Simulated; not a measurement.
# S8Ba4Ag4, revPBE: a self-consistent calculation at fixed positions

Program: an electronic-structure code (development build), plane waves with its own PAW datasets. The cell is a known structure type with other elements put in, at an estimated volume. It was generated, and needn't be a real material.

## Input

Lengths are in Å, energies in eV and positions fractional. Keys for the starting density, mixing and convergence are left out.

```yaml
crystal:
  lattice:
    - [7.25511, 0.0, 0.0]
    - [0.0, 4.153837, 0.0]
    - [0.0, 0.0, 13.874932]
  atoms:
    - { symbol: S, position: [0.3988, 0.25, 0.2576] }
    - { symbol: S, position: [0.1012, 0.75, 0.7576] }
    - { symbol: S, position: [0.8988, 0.25, 0.2424] }
    - { symbol: S, position: [0.6012, 0.75, 0.7424] }
    - { symbol: Ba, position: [0.1343, 0.75, 0.3576] }
    - { symbol: Ba, position: [0.3657, 0.25, 0.8576] }
    - { symbol: Ba, position: [0.6343, 0.75, 0.1424] }
    - { symbol: Ba, position: [0.8657, 0.25, 0.6424] }
    - { symbol: S, position: [0.2387, 0.75, 0.025] }
    - { symbol: S, position: [0.2613, 0.25, 0.525] }
    - { symbol: S, position: [0.7387, 0.75, 0.475] }
    - { symbol: S, position: [0.7613, 0.25, 0.975] }
    - { symbol: Ag, position: [0.1226, 0.25, 0.1089] }
    - { symbol: Ag, position: [0.3774, 0.75, 0.6089] }
    - { symbol: Ag, position: [0.6226, 0.25, 0.3911] }
    - { symbol: Ag, position: [0.8774, 0.75, 0.8911] }
kpoints:
  mp_grid: { grid: [3, 4, 2], shift: [0.5, 0.0, 0.0] }
magnetization:
  spin_polarized: false
scf:
  occupations: { method: fermi_dirac, width: 0.0314 }
  lower_state_search: "off"
hamiltonian:
  pseudopotentials: { kind: paw }
  xc: revpbe
basis:
  ecutwfc: 420
```

## Result

- Free energy: -61462.4577 eV per cell, -3841.4036 eV per atom (its zero depends on the PAW datasets)
- Energy extrapolated to zero smearing: -61462.4394 eV per cell
- Valence electrons: 164
- k-points at the start of the run: 12
- Spin: not polarised

Electrons near each atom are the smooth valence density's integral over a sphere (radii in Å: S 1.32, Ba 1.40, Ag 1.40). The spheres may overlap, only waves up to 11 Å⁻¹ are summed, and the values aren't ionic charges.

| Atom | Electrons |
|---|---|
| S 1 | 5.31 |
| S 2 | 5.31 |
| S 3 | 5.31 |
| S 4 | 5.31 |
| Ba 5 | 7.37 |
| Ba 6 | 7.37 |
| Ba 7 | 7.37 |
| Ba 8 | 7.37 |
| S 9 | 5.26 |
| S 10 | 5.26 |
| S 11 | 5.26 |
| S 12 | 5.26 |
| Ag 13 | 17.99 |
| Ag 14 | 17.99 |
| Ag 15 | 17.99 |
| Ag 16 | 17.99 |

Long-wave Fourier components of the smooth valence density, as its integral over the cell times exp(-iG·r), in electrons:

| h k l | d, Å | Re | Im |
|---|---|---|---|
| 0 0 2 | 6.938 | 6.19 | 0.00 |
| 1 0 1 | 6.429 | 27.8 | 0.00 |
| 1 0 -1 | 6.429 | 27.8 | 0.00 |
| 1 0 2 | 5.014 | -29.8 | 0.00 |
| 1 0 -2 | 5.014 | 29.8 | 0.00 |
| 0 1 1 | 3.979 | -34.3 | 0.00 |
| 0 1 -1 | 3.979 | 34.3 | 0.00 |
| 1 0 3 | 3.900 | -8.13 | 0.00 |
| 1 0 -3 | 3.900 | -8.13 | 0.00 |
| 2 0 0 | 3.628 | -10.1 | 0.00 |
| 2 0 1 | 3.510 | -36.1 | 0.00 |
| 2 0 -1 | 3.510 | 36.1 | 0.00 |
| 1 1 1 | 3.489 | -24.5 | 0.00 |
| 1 1 -1 | 3.489 | -24.5 | 0.00 |

This state isn't known to be the ground state.
